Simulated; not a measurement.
# NiV2Se4, PBEsol: a self-consistent calculation at fixed positions

Program: an electronic-structure code (development build), plane waves with its own PAW datasets. The cell is strained, with displaced atoms. It was generated, and needn't be a real material.

## Input

Lengths are in Å, energies in eV and positions fractional. Keys for the starting density, mixing and convergence are left out.

```yaml
crystal:
  lattice:
    - [-0.02065, 3.299495, -0.00808]
    - [2.959524, -1.668198, -0.006213]
    - [0.328896, 0.025326, -11.358418]
  atoms:
    - { symbol: Ni, position: [0.974462, 0.032494, 0.008019] }
    - { symbol: V, position: [0.896014, 0.861513, 0.745556] }
    - { symbol: V, position: [0.957632, 0.081743, 0.255601] }
    - { symbol: Se, position: [0.313739, 0.646049, 0.632908] }
    - { symbol: Se, position: [0.653146, 0.391749, 0.35875] }
    - { symbol: Se, position: [0.340823, 0.68849, 0.10606] }
    - { symbol: Se, position: [0.628331, 0.313624, 0.8699] }
kpoints:
  mp_grid: { grid: [6, 6, 2], shift: [0.5, 0.0, 0.0] }
magnetization:
  spin_polarized: false
scf:
  occupations: { method: methfessel_paxton, width: 0.1358 }
  lower_state_search: "off"
hamiltonian:
  pseudopotentials: { kind: paw }
  xc: pbesol
basis:
  ecutwfc: 420
```

## Result

- Free energy: -33273.5790 eV per cell, -4753.3684 eV per atom (its zero depends on the PAW datasets)
- Energy extrapolated to zero smearing: -33273.5805 eV per cell
- Valence electrons: 108
- k-points at the start of the run: 36
- Spin: not polarised

Electrons near each atom are the smooth valence density's integral over a sphere (radii in Å: Ni 1.38, V 1.40, Se 1.40). The spheres may overlap, only waves up to 11 Å⁻¹ are summed, and the values aren't ionic charges.

| Atom | Electrons |
|---|---|
| Ni 1 | 18.36 |
| V 2 | 13.19 |
| V 3 | 12.86 |
| Se 4 | 15.41 |
| Se 5 | 15.48 |
| Se 6 | 15.62 |
| Se 7 | 15.57 |

Long-wave Fourier components of the smooth valence density, as its integral over the cell times exp(-iG·r), in electrons:

| h k l | d, Å | Re | Im |
|---|---|---|---|
| 0 0 1 | 11.357 | 19.3 | 0.31 |
| 0 0 2 | 5.679 | -7.92 | -1.35 |
| 0 0 3 | 3.786 | 22.9 | -4.04 |
| 0 1 0 | 2.947 | 2.56 | 1.41 |
| 1 -1 0 | 2.895 | 9.92 | 6.32 |
| 0 1 1 | 2.876 | 7.50 | -4.60 |
| 1 0 0 | 2.864 | 4.21 | 6.93 |
| 0 0 4 | 2.839 | -10.7 | -11.2 |
| 0 1 -1 | 2.831 | 24.7 | -1.67 |
| 1 -1 -1 | 2.813 | 3.21 | 6.20 |
| 1 -1 1 | 2.797 | 13.3 | 4.14 |
| 1 0 1 | 2.790 | 9.83 | -1.01 |
| 1 0 -1 | 2.764 | 9.41 | 3.38 |
| 0 1 2 | 2.651 | 35.1 | -4.31 |

This state isn't known to be the ground state.
